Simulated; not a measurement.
# Ti2Se2, PBE +U: a self-consistent calculation at fixed positions

Program: an electronic-structure code (development build), plane waves with its own PAW datasets. The cell is a known structure type with other elements put in, at an estimated volume. It was generated, and needn't be a real material.

## Input

Lengths are in Å, energies in eV and positions fractional. Keys for the starting density, mixing and convergence are left out.

```yaml
crystal:
  lattice:
    - [5.44878136, 2.72439068, 2.72439068]
    - [2.72439068, 5.44878136, 2.72439068]
    - [2.72439068, 2.72439068, 5.44878136]
  atoms:
    - { symbol: Ti, position: [0.0, 0.0, 0.0], spin: 2.0 }
    - { symbol: Ti, position: [0.5, 0.5, 0.5], spin: -2.0 }
    - { symbol: Se, position: [0.25, 0.25, 0.25] }
    - { symbol: Se, position: [0.75, 0.75, 0.75] }
kpoints:
  mp_grid: { grid: [6, 6, 6], shift: [0.0, 0.0, 0.0] }
magnetization:
  spin_polarized: true
scf:
  occupations: { method: fermi_dirac, width: 0.012 }
hamiltonian:
  pseudopotentials: { kind: paw }
  xc: pbe
  hubbard:
    projectors: all-electron-ortho-atomic
    sites: [{ species: Ti, l: d, u_eff: 3.34 }]
basis:
  ecutwfc: 420
```

## Result

- Free energy: -15937.2253 eV per cell, -3984.3063 eV per atom (its zero depends on the PAW datasets)
- Energy extrapolated to zero smearing: -15937.2253 eV per cell
- Valence electrons: 56
- k-points at the start of the run: 112 (the crystal's symmetry wasn't imposed)
- Spin: collinear
- Total spin moment of the cell: about 0.0 μB

Electrons near each atom are the smooth valence density's integral over a sphere (radii in Å: Ti 1.40, Se 1.40). The spheres may overlap, only waves up to 11 Å⁻¹ are summed, and the values aren't ionic charges. The spin moments are the program's own, from other spheres that don't overlap.

| Atom | Electrons | Spin moment, μB |
|---|---|---|
| Ti 1 | 10.74 | 1.60 |
| Ti 2 | 10.74 | -1.60 |
| Se 3 | 15.25 | 0.00 |
| Se 4 | 15.25 | 0.00 |

Long-wave Fourier components of the smooth valence density, as the integral over the cell of the density times exp(-iG·r), in electrons:

| h k l | d, Å | Re | Im |
|---|---|---|---|
| 0 1 1 | 3.146 | -7.45 | 0.00 |
| 1 0 1 | 3.146 | -7.45 | 0.00 |
| 1 1 0 | 3.146 | -7.34 | 0.00 |
| 2 2 2 | 3.146 | -7.44 | 0.00 |
| 1 1 2 | 2.724 | 33.9 | 0.00 |
| 1 2 1 | 2.724 | 34.0 | 0.00 |
| 2 1 1 | 2.724 | 34.0 | 0.00 |
| 0 1 -1 | 1.926 | 24.5 | 0.00 |
| 2 3 3 | 1.926 | 24.1 | 0.00 |
| 1 0 -1 | 1.926 | 24.5 | 0.00 |
| 1 -1 0 | 1.926 | 24.1 | 0.00 |
| 3 2 3 | 1.926 | 24.1 | 0.00 |
| 3 3 2 | 1.926 | 24.5 | 0.00 |
| 2 1 3 | 1.643 | -5.13 | 0.00 |

This state isn't known to be the ground state.
